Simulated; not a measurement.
# S4Al2Cu2, r2SCAN: a self-consistent calculation at fixed positions

Program: an electronic-structure code (development build), plane waves with its own PAW datasets. The cell is a crystal's, with a point defect. It was generated, and needn't be a real material.

## Input

Lengths are in Å, energies in eV and positions fractional. Keys for the starting density, mixing and convergence are left out.

```yaml
crystal:
  lattice:
    - [0.005877, 5.247799, 0.003926]
    - [5.241934, 0.005877, -0.009603]
    - [2.633324, 2.622987, -5.15418]
  atoms:
    - { symbol: S, position: [0.367007, 0.397393, 0.7603] }
    - { symbol: S, position: [0.607277, 0.135891, 0.241516] }
    - { symbol: Al, position: [0.878158, 0.85078, 0.745063] }
    - { symbol: S, position: [0.151968, 0.617421, 0.249104] }
    - { symbol: Al, position: [0.502762, 0.498494, 0.996556] }
    - { symbol: S, position: [0.259019, 0.755325, 0.504215] }
    - { symbol: Cu, position: [0.00859, 0.988189, 0.00321] }
    - { symbol: Cu, position: [0.744055, 0.247835, 0.504939] }
kpoints:
  mp_grid: { grid: [4, 4, 4], shift: [0.0, 0.5, 0.0] }
magnetization:
  spin_polarized: false
scf:
  occupations: { method: fermi_dirac }
  lower_state_search: "off"
hamiltonian:
  pseudopotentials: { kind: paw }
  xc: r2scan
basis:
  ecutwfc: 500
```

## Result

- Free energy: -17964.7705 eV per cell, -2245.5963 eV per atom (its zero depends on the PAW datasets)
- Energy extrapolated to zero smearing: -17964.7189 eV per cell
- Valence electrons: 68
- k-points at the start of the run: 32
- Spin: not polarised

Electrons near each atom are the smooth valence density's integral over a sphere (radii in Å: S 1.32, Al 1.40, Cu 1.40). The spheres may overlap, only waves up to 11 Å⁻¹ are summed, and the values aren't ionic charges.

| Atom | Electrons |
|---|---|
| S 1 | 5.60 |
| S 2 | 5.57 |
| Al 3 | 2.60 |
| S 4 | 5.56 |
| Al 5 | 2.99 |
| S 6 | 5.64 |
| Cu 7 | 18.65 |
| Cu 8 | 18.64 |

Long-wave Fourier components of the smooth valence density, as the integral over the cell of the density times exp(-iG·r), in electrons:

| h k l | d, Å | Re | Im |
|---|---|---|---|
| 0 0 1 | 5.151 | -2.16 | -2.34 |
| 1 0 0 | 4.679 | 11.9 | 8.97 |
| 0 1 1 | 4.679 | 16.2 | 11.2 |
| 1 0 1 | 4.673 | 16.5 | -14.9 |
| 0 1 0 | 4.665 | 12.8 | -13.1 |
| 1 1 1 | 3.713 | 0.15 | 0.39 |
| 1 -1 0 | 3.704 | -4.93 | -1.74 |
| 1 1 2 | 3.014 | 31.9 | -9.12 |
| 1 -1 -1 | 3.013 | 32.4 | -9.07 |
| 1 1 0 | 3.010 | 32.5 | 9.13 |
| 1 -1 1 | 3.002 | 31.7 | 5.79 |
| 0 1 2 | 2.877 | 15.3 | -10.7 |
| 1 0 -1 | 2.876 | 13.7 | -11.6 |
| 1 0 2 | 2.872 | 16.1 | 12.5 |

This state isn't known to be the ground state.
